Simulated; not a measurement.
# LaIr3B2, r2SCANh: a self-consistent calculation at fixed positions

Program: an electronic-structure code (development build), plane waves with its own PAW datasets. The cell is strained, with displaced atoms. It was generated, and needn't be a real material.

## Input

Lengths are in Å, energies in eV and positions fractional. Keys for the starting density, mixing and convergence are left out.

```yaml
crystal:
  lattice:
    - [5.612731, 0.000952, -0.001423]
    - [-2.805541, 4.86167, 0.000377]
    - [-0.0008, -0.000217, 3.155913]
  atoms:
    - { symbol: La, position: [0.995182, 0.005394, 0.004182], spin: 0.0 }
    - { symbol: Ir, position: [0.486543, 0.009375, 0.515247], spin: 1.0 }
    - { symbol: Ir, position: [0.479889, 0.513357, 0.480171], spin: 1.0 }
    - { symbol: Ir, position: [0.970661, 0.471213, 0.539354], spin: 1.0 }
    - { symbol: B, position: [0.380097, 0.634456, 0.940938], spin: 0.0 }
    - { symbol: B, position: [0.641665, 0.361999, 0.052105], spin: 0.0 }
kpoints:
  mp_grid: { grid: [2, 2, 3], shift: [0, 0, 0] }
magnetization:
  spin_polarized: true
scf:
  occupations: { method: fermi_dirac, width: 0.0753 }
hamiltonian:
  pseudopotentials: { kind: paw }
  xc: r2scanh
basis:
  ecutwfc: 500
```

## Result

The hybrid ran on the mesh above. Its free energy and density were then corrected to a 4×4×6 mesh, by adding the change that an r2SCAN run showed between the two meshes.

- Free energy: -42421.5379 eV per cell, -7070.2563 eV per atom (its zero depends on the PAW datasets)
- Valence electrons: 68
- k-points at the start of the run: 8
- Spin: collinear
- Total spin moment of the cell: about 0.0 μB

Electrons near each atom are the smooth valence density's integral over a sphere (radii in Å: La 1.40, Ir 1.40, B 1.15). The spheres may overlap, only waves up to 11 Å⁻¹ are summed, and the values aren't ionic charges. The spin moments are the program's own, from other spheres that don't overlap.

| Atom | Electrons | Spin moment, μB |
|---|---|---|
| La 1 | 8.30 | 0.08 |
| Ir 2 | 16.09 | 0.00 |
| Ir 3 | 16.82 | 0.00 |
| Ir 4 | 16.11 | 0.01 |
| B 5 | 3.54 | 0.00 |
| B 6 | 3.05 | 0.00 |

Long-wave Fourier components of the smooth valence density, as its integral over the cell times exp(-iG·r), in electrons:

| h k l | d, Å | Re | Im |
|---|---|---|---|
| 0 1 0 | 4.862 | -9.16 | -2.41 |
| 1 0 0 | 4.862 | -9.59 | 0.04 |
| 1 -1 0 | 4.860 | -7.23 | 1.38 |
| 0 0 1 | 3.156 | -23.8 | 2.22 |
| 1 1 0 | 2.807 | -2.93 | -3.38 |
| 1 -2 0 | 2.807 | -3.67 | -6.16 |
| 2 -1 0 | 2.806 | -3.73 | -2.80 |
| 1 0 -1 | 2.648 | 10.5 | -1.75 |
| 0 1 -1 | 2.647 | 10.1 | 1.49 |
| 1 -1 -1 | 2.647 | 11.9 | 3.73 |
| 0 1 1 | 2.647 | 9.96 | 0.89 |
| 1 0 1 | 2.647 | 10.7 | 2.67 |
| 1 -1 1 | 2.646 | 11.0 | -4.40 |
| 0 2 0 | 2.431 | 24.9 | 0.25 |

This state isn't known to be the ground state.
